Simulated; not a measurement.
# Sr2Cu2O4, r2SCAN: a self-consistent calculation at fixed positions

Program: an electronic-structure code (development build), plane waves with its own PAW datasets. The cell matches entry 2002258 of the Crystallography Open Database, at 0.989 times its volume per atom.

## Input

Lengths are in Å, energies in eV and positions fractional. Keys for the starting density, mixing and convergence are left out.

```yaml
crystal:
  lattice:
    - [1.77615618, 8.13394832, 0.0]
    - [1.77615618, -8.13394832, 0.0]
    - [0.0, 0.0, -3.90704537]
  atoms:
    - { symbol: Sr, position: [0.3314, 0.6686, 0.75] }
    - { symbol: Sr, position: [0.6686, 0.3314, 0.25] }
    - { symbol: Cu, position: [0.061, 0.939, 0.75], spin: 1.0 }
    - { symbol: Cu, position: [0.939, 0.061, 0.25], spin: -1.0 }
    - { symbol: O, position: [0.945, 0.055, 0.75] }
    - { symbol: O, position: [0.055, 0.945, 0.25] }
    - { symbol: O, position: [0.178, 0.822, 0.75] }
    - { symbol: O, position: [0.822, 0.178, 0.25] }
kpoints:
  mp_grid: { grid: [5, 5, 5], shift: [0.5, 0.5, 0.0] }
magnetization:
  spin_polarized: true
scf:
  occupations: { method: cold, width: 0.0162 }
hamiltonian:
  pseudopotentials: { kind: paw }
  xc: r2scan
basis:
  ecutwfc: 500
```

## Result

- Free energy: -22651.9526 eV per cell, -2831.4941 eV per atom (its zero depends on the PAW datasets)
- Energy extrapolated to zero smearing: -22651.9526 eV per cell
- Valence electrons: 82
- k-points at the start of the run: 27
- Spin: collinear
- Total spin moment of the cell: about -0.4 μB

Electrons near each atom are the smooth valence density's integral over a sphere (radii in Å: Sr 1.40, Cu 1.40, O 0.95). The spheres may overlap, only waves up to 11 Å⁻¹ are summed, and the values aren't ionic charges. The spin moments are the program's own, from other spheres that don't overlap.

| Atom | Electrons | Spin moment, μB |
|---|---|---|
| Sr 1 | 8.12 | 0.00 |
| Sr 2 | 8.12 | 0.00 |
| Cu 3 | 19.27 | -0.12 |
| Cu 4 | 19.27 | -0.12 |
| O 5 | 5.70 | -0.05 |
| O 6 | 5.70 | -0.05 |
| O 7 | 5.68 | -0.02 |
| O 8 | 5.68 | -0.02 |

Long-wave Fourier components of the smooth valence density, as its integral over the cell times exp(-iG·r), in electrons:

| h k l | d, Å | Re | Im |
|---|---|---|---|
| 1 -1 0 | 8.134 | 18.8 | 0.00 |
| 2 -2 0 | 4.067 | -5.08 | 0.00 |
| 1 -1 1 | 3.522 | 13.5 | 0.00 |
| 1 -1 -1 | 3.522 | -13.5 | 0.00 |
| 0 1 0 | 3.470 | 36.6 | 0.00 |
| 1 0 0 | 3.470 | 36.6 | 0.00 |
| 1 -2 0 | 2.971 | 16.6 | 0.00 |
| 2 -1 0 | 2.971 | 16.6 | 0.00 |
| 2 -2 1 | 2.817 | 18.7 | 0.00 |
| 2 -2 -1 | 2.817 | -18.7 | 0.00 |
| 3 -3 0 | 2.711 | -6.50 | 0.00 |
| 0 1 1 | 2.595 | -21.5 | 0.00 |
| 0 1 -1 | 2.595 | 21.5 | 0.00 |
| 1 0 1 | 2.595 | 21.5 | 0.00 |

This state isn't known to be the ground state.
